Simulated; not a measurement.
# Li4Ti2Sb2O8, PBE +U: a self-consistent calculation at fixed positions

Program: an electronic-structure code (development build), plane waves with its own PAW datasets. The cell is a known structure type with other elements put in, at an estimated volume. It was generated, and needn't be a real material.

## Input

Lengths are in Å, energies in eV and positions fractional. Keys for the starting density, mixing and convergence are left out.

```yaml
crystal:
  lattice:
    - [6.7071019, 0.0, 0.0]
    - [0.0, 5.71750852, 0.0]
    - [0.0, 0.0, 5.31227716]
  atoms:
    - { symbol: Li, position: [0.24615, 0.33081, 0.00692] }
    - { symbol: Li, position: [0.25385, 0.66919, 0.50692] }
    - { symbol: Li, position: [0.75385, 0.33081, 0.00692] }
    - { symbol: Li, position: [0.74615, 0.66919, 0.50692] }
    - { symbol: Ti, position: [0.5, 0.82806, 0.99801], spin: 1.0 }
    - { symbol: Ti, position: [0.0, 0.17194, 0.49801], spin: -1.0 }
    - { symbol: Sb, position: [0.0, 0.83175, 0.00943] }
    - { symbol: Sb, position: [0.5, 0.16825, 0.50943] }
    - { symbol: O, position: [0.21837, 0.68523, 0.89528] }
    - { symbol: O, position: [0.28163, 0.31477, 0.39528] }
    - { symbol: O, position: [0.78163, 0.68523, 0.89528] }
    - { symbol: O, position: [0.71837, 0.31477, 0.39528] }
    - { symbol: O, position: [0.0, 0.12537, 0.92156] }
    - { symbol: O, position: [0.5, 0.87463, 0.42156] }
    - { symbol: O, position: [0.5, 0.17326, 0.84733] }
    - { symbol: O, position: [0.0, 0.82674, 0.34733] }
kpoints:
  mp_grid: { grid: [3, 3, 4], shift: [0.5, 0.0, 0.5] }
magnetization:
  spin_polarized: true
scf:
  occupations: { method: cold, width: 0.0159 }
  lower_state_search: "off"
hamiltonian:
  pseudopotentials: { kind: paw }
  xc: pbe
  hubbard:
    projectors: atomic
    sites:
      - { species: Ti, l: d, u_eff: 4.22 }
      - { species: O, l: p, u_eff: 5.31 }
basis:
  ecutwfc: 420
```

## Result

- Free energy: -23316.3175 eV per cell, -1457.2698 eV per atom (its zero depends on the PAW datasets)
- Energy extrapolated to zero smearing: -23316.3175 eV per cell
- Valence electrons: 114
- k-points at the start of the run: 12
- Spin: collinear
- Total spin moment of the cell: about 0.0 μB

Electrons near each atom are the smooth valence density's integral over a sphere (radii in Å: Li 1.40, Ti 1.40, Sb 1.40, O 0.95). The spheres may overlap, only waves up to 11 Å⁻¹ are summed, and the values aren't ionic charges. The spin moments are the program's own, from other spheres that don't overlap.

| Atom | Electrons | Spin moment, μB |
|---|---|---|
| Li 1 | 3.07 | 0.00 |
| Li 2 | 3.08 | 0.00 |
| Li 3 | 3.07 | 0.00 |
| Li 4 | 3.08 | 0.00 |
| Ti 5 | 10.84 | 1.38 |
| Ti 6 | 10.83 | -1.38 |
| Sb 7 | 15.11 | 0.00 |
| Sb 8 | 15.11 | 0.00 |
| O 9 | 5.90 | 0.00 |
| O 10 | 5.89 | 0.00 |
| O 11 | 5.90 | 0.00 |
| O 12 | 5.89 | 0.00 |
| O 13 | 5.92 | 0.00 |
| O 14 | 5.92 | 0.00 |
| O 15 | 5.89 | 0.00 |
| O 16 | 5.89 | 0.00 |

Long-wave Fourier components of the smooth valence density, as its integral over the cell times exp(-iG·r), in electrons:

| h k l | d, Å | Re | Im |
|---|---|---|---|
| 0 1 0 | 5.718 | 21.1 | 0.00 |
| 1 1 0 | 4.351 | 0.00 | 8.82 |
| 1 -1 0 | 4.351 | 0.00 | -8.82 |
| 1 0 1 | 4.164 | 10.5 | -2.63 |
| 1 0 -1 | 4.164 | 10.5 | 2.63 |
| 0 1 1 | 3.892 | -0.08 | 29.1 |
| 0 1 -1 | 3.892 | 0.08 | 29.1 |
| 1 1 1 | 3.366 | 3.99 | -2.03 |
| 1 1 -1 | 3.366 | 3.99 | 2.03 |
| 1 -1 1 | 3.366 | 3.99 | -2.03 |
| 1 -1 -1 | 3.366 | 3.99 | 2.03 |
| 2 0 0 | 3.354 | 28.2 | 0.00 |
| 2 1 0 | 2.893 | 35.8 | 0.00 |
| 2 -1 0 | 2.893 | 35.8 | 0.00 |

This state isn't known to be the ground state.
